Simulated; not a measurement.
# K2NaF6Bi, a composed functional: a self-consistent calculation at fixed positions

Program: an electronic-structure code (development build), plane waves with its own PAW datasets. The cell is a known structure type with other elements put in, then strained and with its atoms displaced. It was generated, and needn't be a real material.

## Input

Lengths are in Å, energies in eV and positions fractional. Keys for the starting density, mixing and convergence are left out.

```yaml
crystal:
  lattice:
    - [-0.238516, 4.257534, 4.497018]
    - [4.205004, -0.114746, 4.373247]
    - [4.189804, 4.118563, -0.099546]
  atoms:
    - { symbol: K, position: [0.250435, 0.254786, 0.237547] }
    - { symbol: K, position: [0.739053, 0.741232, 0.746601] }
    - { symbol: Na, position: [0.489825, 0.533736, 0.443751] }
    - { symbol: F, position: [0.718772, 0.257474, 0.217706] }
    - { symbol: F, position: [0.277335, 0.736377, 0.23447] }
    - { symbol: F, position: [0.242895, 0.795126, 0.748734] }
    - { symbol: F, position: [0.715199, 0.248603, 0.750087] }
    - { symbol: F, position: [0.255676, 0.295712, 0.763437] }
    - { symbol: F, position: [0.731795, 0.83009, 0.206138] }
    - { symbol: Bi, position: [0.002074, 0.003452, 0.035249] }
kpoints:
  mp_grid: { grid: [2, 2, 2], shift: [0, 0, 0] }
magnetization:
  spin_polarized: false
scf:
  occupations: { method: fermi_dirac, width: 0.014 }
hamiltonian:
  pseudopotentials: { kind: paw }
  xc: { preset: r2scan0, exx: 0.208 }
basis:
  ecutwfc: 500
```

## Result

The hybrid ran on the mesh above. Its free energy and density were then corrected to a 4×4×4 mesh, by adding the change that an r2SCAN run showed between the two meshes.

- Free energy: -21846.6570 eV per cell, -2184.6657 eV per atom (its zero depends on the PAW datasets)
- Valence electrons: 84
- k-points at the start of the run: 8
- Spin: not polarised

Electrons near each atom are the smooth valence density's integral over a sphere (radii in Å: K 1.40, Na 1.40, F 0.96, Bi 1.40). The spheres may overlap, only waves up to 11 Å⁻¹ are summed, and the values aren't ionic charges.

| Atom | Electrons |
|---|---|
| K 1 | 7.80 |
| K 2 | 7.79 |
| Na 3 | 9.04 |
| F 4 | 6.84 |
| F 5 | 6.85 |
| F 6 | 6.76 |
| F 7 | 6.73 |
| F 8 | 6.74 |
| F 9 | 6.80 |
| Bi 10 | 13.02 |

Long-wave Fourier components of the smooth valence density, as its integral over the cell times exp(-iG·r), in electrons:

| h k l | d, Å | Re | Im |
|---|---|---|---|
| 1 0 0 | 5.211 | -1.55 | -0.99 |
| 0 1 0 | 5.024 | 5.34 | 0.36 |
| 0 0 1 | 4.986 | 8.30 | -4.45 |
| 1 1 1 | 4.841 | 4.23 | -3.73 |
| 1 1 0 | 4.481 | 18.3 | 2.71 |
| 0 1 1 | 4.307 | 17.1 | -4.06 |
| 1 0 1 | 4.240 | 15.9 | 3.12 |
| 1 0 -1 | 3.186 | 13.6 | -0.30 |
| 1 -1 0 | 3.115 | 13.3 | 3.89 |
| 2 1 1 | 3.085 | 13.4 | 3.69 |
| 0 1 -1 | 3.075 | 13.9 | -0.33 |
| 1 2 1 | 3.030 | 16.4 | 8.61 |
| 1 1 2 | 2.936 | 11.6 | -3.89 |
| 2 1 0 | 2.735 | -4.26 | -0.46 |

This state isn't known to be the ground state.
